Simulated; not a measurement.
# Bi2Ag2K4, PBEsol: a self-consistent calculation at fixed positions

Program: an electronic-structure code (development build), plane waves with its own PAW datasets. The cell is strained, with displaced atoms. It was generated, and needn't be a real material.

## Input

Lengths are in Å, energies in eV and positions fractional. Keys for the starting density, mixing and convergence are left out.

```yaml
crystal:
  lattice:
    - [5.260663, 4.008112, 0.14661]
    - [5.257574, -4.00422, 0.129684]
    - [-0.165619, -0.012785, -6.318622]
  atoms:
    - { symbol: Bi, position: [0.227603, 0.80202, 0.763752] }
    - { symbol: Bi, position: [0.761171, 0.251383, 0.259176] }
    - { symbol: Ag, position: [0.491802, 0.47911, 0.020122] }
    - { symbol: Ag, position: [0.511581, 0.48523, 0.508277] }
    - { symbol: K, position: [0.659587, 0.972434, 0.730616] }
    - { symbol: K, position: [0.310621, 0.037203, 0.203776] }
    - { symbol: K, position: [0.933846, 0.696328, 0.277507] }
    - { symbol: K, position: [0.0291, 0.321855, 0.798081] }
kpoints:
  mp_grid: { grid: [3, 3, 3], shift: [0.0, 0.5, 0.0] }
magnetization:
  spin_polarized: false
scf:
  occupations: { method: fermi_dirac }
  lower_state_search: "off"
hamiltonian:
  pseudopotentials: { kind: paw }
  xc: pbesol
basis:
  ecutwfc: 420
```

## Result

- Free energy: -45594.2226 eV per cell, -5699.2778 eV per atom (its zero depends on the PAW datasets)
- Energy extrapolated to zero smearing: -45594.2217 eV per cell
- Valence electrons: 104
- k-points at the start of the run: 14
- Spin: not polarised

Electrons near each atom are the smooth valence density's integral over a sphere (radii in Å: Bi 1.40, Ag 1.40, K 1.40). The spheres may overlap, only waves up to 11 Å⁻¹ are summed, and the values aren't ionic charges.

| Atom | Electrons |
|---|---|
| Bi 1 | 12.96 |
| Bi 2 | 13.13 |
| Ag 3 | 18.13 |
| Ag 4 | 18.11 |
| K 5 | 7.85 |
| K 6 | 7.86 |
| K 7 | 7.84 |
| K 8 | 7.85 |

Long-wave Fourier components of the smooth valence density, as the integral over the cell of the density times exp(-iG·r), in electrons:

| h k l | d, Å | Re | Im |
|---|---|---|---|
| 1 0 0 | 6.373 | -24.2 | 1.46 |
| 0 1 0 | 6.370 | -21.1 | -4.61 |
| 0 0 1 | 6.312 | 2.45 | -1.23 |
| 1 1 0 | 5.254 | 38.7 | -0.93 |
| 1 0 -1 | 4.566 | -13.6 | -7.84 |
| 0 1 -1 | 4.549 | 13.8 | -7.01 |
| 0 1 1 | 4.421 | -11.4 | 2.03 |
| 1 0 1 | 4.408 | 14.8 | -5.73 |
| 1 1 -1 | 4.146 | -2.23 | -0.73 |
| 1 -1 0 | 4.006 | 5.55 | -8.34 |
| 1 1 1 | 3.938 | 0.30 | -3.30 |
| 1 -1 -1 | 3.389 | 15.7 | 4.39 |
| 1 -1 1 | 3.376 | -16.9 | -2.12 |
| 2 1 0 | 3.210 | -38.2 | -4.61 |

This state isn't known to be the ground state.
